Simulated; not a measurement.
# BSi2Au6, PBE: a self-consistent calculation at fixed positions

Program: an electronic-structure code (development build), plane waves with its own PAW datasets. The cell is a slab in vacuum. It was generated, and needn't be a real material.

## Input

Lengths are in Å, energies in eV and positions fractional. Keys for the starting density, mixing and convergence are left out.

```yaml
crystal:
  lattice:
    - [3.303565, 0.0, 0.0]
    - [-0.013381, 7.075222, 0.0]
    - [0.0, 0.0, 17.156457]
  atoms:
    - { symbol: B, position: [0.449676, 0.431691, 0.317178] }
    - { symbol: Si, position: [0.026163, 0.434219, 0.077292] }
    - { symbol: Si, position: [0.006244, 0.963771, 0.179256] }
    - { symbol: Au, position: [0.542511, 0.286072, 0.170329] }
    - { symbol: Au, position: [0.438325, 0.724695, 0.096689] }
    - { symbol: Au, position: [0.478721, 0.87834, 0.285135] }
    - { symbol: Au, position: [0.965939, 0.024266, 0.041394] }
    - { symbol: Au, position: [0.006754, 0.540957, 0.220392] }
    - { symbol: Au, position: [0.046169, 0.251308, 0.301482] }
kpoints:
  mp_grid: { grid: [5, 3, 1], shift: [0.5, 0.5, 0.0] }
magnetization:
  spin_polarized: false
scf:
  occupations: { method: fermi_dirac }
  lower_state_search: "off"
hamiltonian:
  pseudopotentials: { kind: paw }
  xc: pbe
basis:
  ecutwfc: 420
```

## Result

- Free energy: -80316.2531 eV per cell, -8924.0281 eV per atom (its zero depends on the PAW datasets)
- Energy extrapolated to zero smearing: -80316.1711 eV per cell
- Valence electrons: 125
- k-points at the start of the run: 8
- Spin: not polarised

Electrons near each atom are the smooth valence density's integral over a sphere (radii in Å: B 1.15, Si 1.40, Au 1.40). The spheres may overlap, only waves up to 11 Å⁻¹ are summed, and the values aren't ionic charges.

| Atom | Electrons |
|---|---|
| B 1 | 2.85 |
| Si 2 | 3.29 |
| Si 3 | 3.42 |
| Au 4 | 18.14 |
| Au 5 | 17.89 |
| Au 6 | 17.77 |
| Au 7 | 17.76 |
| Au 8 | 18.15 |
| Au 9 | 18.21 |

Long-wave Fourier components of the smooth valence density, as its integral over the cell times exp(-iG·r), in electrons:

| h k l | d, Å | Re | Im |
|---|---|---|---|
| 0 0 1 | 17.157 | 39.6 | -94.0 |
| 0 0 2 | 8.578 | -36.7 | -32.0 |
| 0 1 0 | 7.075 | 3.95 | -4.88 |
| 0 1 1 | 6.541 | -0.59 | 12.2 |
| 0 1 -1 | 6.541 | 13.1 | 1.09 |
| 0 0 3 | 5.719 | 6.03 | 8.33 |
| 0 1 2 | 5.458 | 24.7 | 17.0 |
| 0 1 -2 | 5.458 | 10.2 | 3.99 |
| 0 1 3 | 4.448 | 34.7 | -10.4 |
| 0 1 -3 | 4.448 | 14.7 | 10.3 |
| 0 0 4 | 4.289 | 13.0 | -26.5 |
| 0 1 4 | 3.668 | 15.8 | -25.4 |
| 0 1 -4 | 3.668 | -2.56 | 24.4 |
| 0 2 0 | 3.538 | -9.57 | 7.63 |

This state isn't known to be the ground state.
